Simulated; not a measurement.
# In4O6, PBE: a self-consistent calculation at fixed positions

Program: an electronic-structure code (development build), plane waves with its own PAW datasets. The cell is strained, with displaced atoms. It was generated, and needn't be a real material.

## Input

Lengths are in Å, energies in eV and positions fractional. Keys for the starting density, mixing and convergence are left out.

```yaml
crystal:
  lattice:
    - [2.950499, 4.717474, -0.076575]
    - [-2.821506, 4.643, 0.023411]
    - [-0.131134, -3.147214, 4.654177]
  atoms:
    - { symbol: In, position: [0.359504, 0.354205, 0.089889] }
    - { symbol: In, position: [0.130249, 0.134532, 0.432334] }
    - { symbol: In, position: [0.670943, 0.614235, 0.925328] }
    - { symbol: In, position: [0.829853, 0.872588, 0.596974] }
    - { symbol: O, position: [0.562254, 0.958834, 0.755121] }
    - { symbol: O, position: [0.28351, 0.520356, 0.764015] }
    - { symbol: O, position: [0.953889, 0.256762, 0.733989] }
    - { symbol: O, position: [0.438984, 0.063021, 0.252298] }
    - { symbol: O, position: [0.785856, 0.426065, 0.261474] }
    - { symbol: O, position: [0.060105, 0.760607, 0.251471] }
kpoints:
  mp_grid: { grid: [4, 4, 4], shift: [0.5, 0.0, 0.5] }
magnetization:
  spin_polarized: false
scf:
  occupations: { method: fermi_dirac }
  lower_state_search: "off"
hamiltonian:
  pseudopotentials: { kind: paw }
  xc: pbe
basis:
  ecutwfc: 420
```

## Result

- Free energy: -25794.5191 eV per cell, -2579.4519 eV per atom (its zero depends on the PAW datasets)
- Energy extrapolated to zero smearing: -25794.5190 eV per cell
- Valence electrons: 88
- k-points at the start of the run: 32
- Spin: not polarised

Electrons near each atom are the smooth valence density's integral over a sphere (radii in Å: In 1.40, O 0.95). The spheres may overlap, only waves up to 11 Å⁻¹ are summed, and the values aren't ionic charges.

| Atom | Electrons |
|---|---|
| In 1 | 11.74 |
| In 2 | 12.05 |
| In 3 | 11.62 |
| In 4 | 11.72 |
| O 5 | 5.76 |
| O 6 | 5.67 |
| O 7 | 5.74 |
| O 8 | 5.70 |
| O 9 | 5.72 |
| O 10 | 5.73 |

Long-wave Fourier components of the smooth valence density, as its integral over the cell times exp(-iG·r), in electrons:

| h k l | d, Å | Re | Im |
|---|---|---|---|
| 0 0 1 | 4.634 | -0.35 | 0.68 |
| 1 0 0 | 4.625 | 0.78 | 2.01 |
| 0 1 0 | 4.618 | 0.12 | -4.08 |
| 1 1 -1 | 4.449 | 0.07 | 3.54 |
| 1 0 -1 | 4.114 | -7.08 | 0.91 |
| 0 1 -1 | 3.934 | -12.4 | 0.74 |
| 1 1 0 | 3.862 | -11.3 | -0.10 |
| 1 -1 0 | 2.884 | 16.4 | -0.15 |
| 0 1 1 | 2.859 | -24.0 | 0.84 |
| 1 1 -2 | 2.805 | -21.9 | -5.20 |
| 1 0 1 | 2.800 | -23.8 | -1.07 |
| 2 1 -1 | 2.774 | 14.4 | 5.69 |
| 1 2 -1 | 2.714 | 15.5 | 3.79 |
| 1 -1 -1 | 2.489 | 19.6 | -5.90 |

This state isn't known to be the ground state.
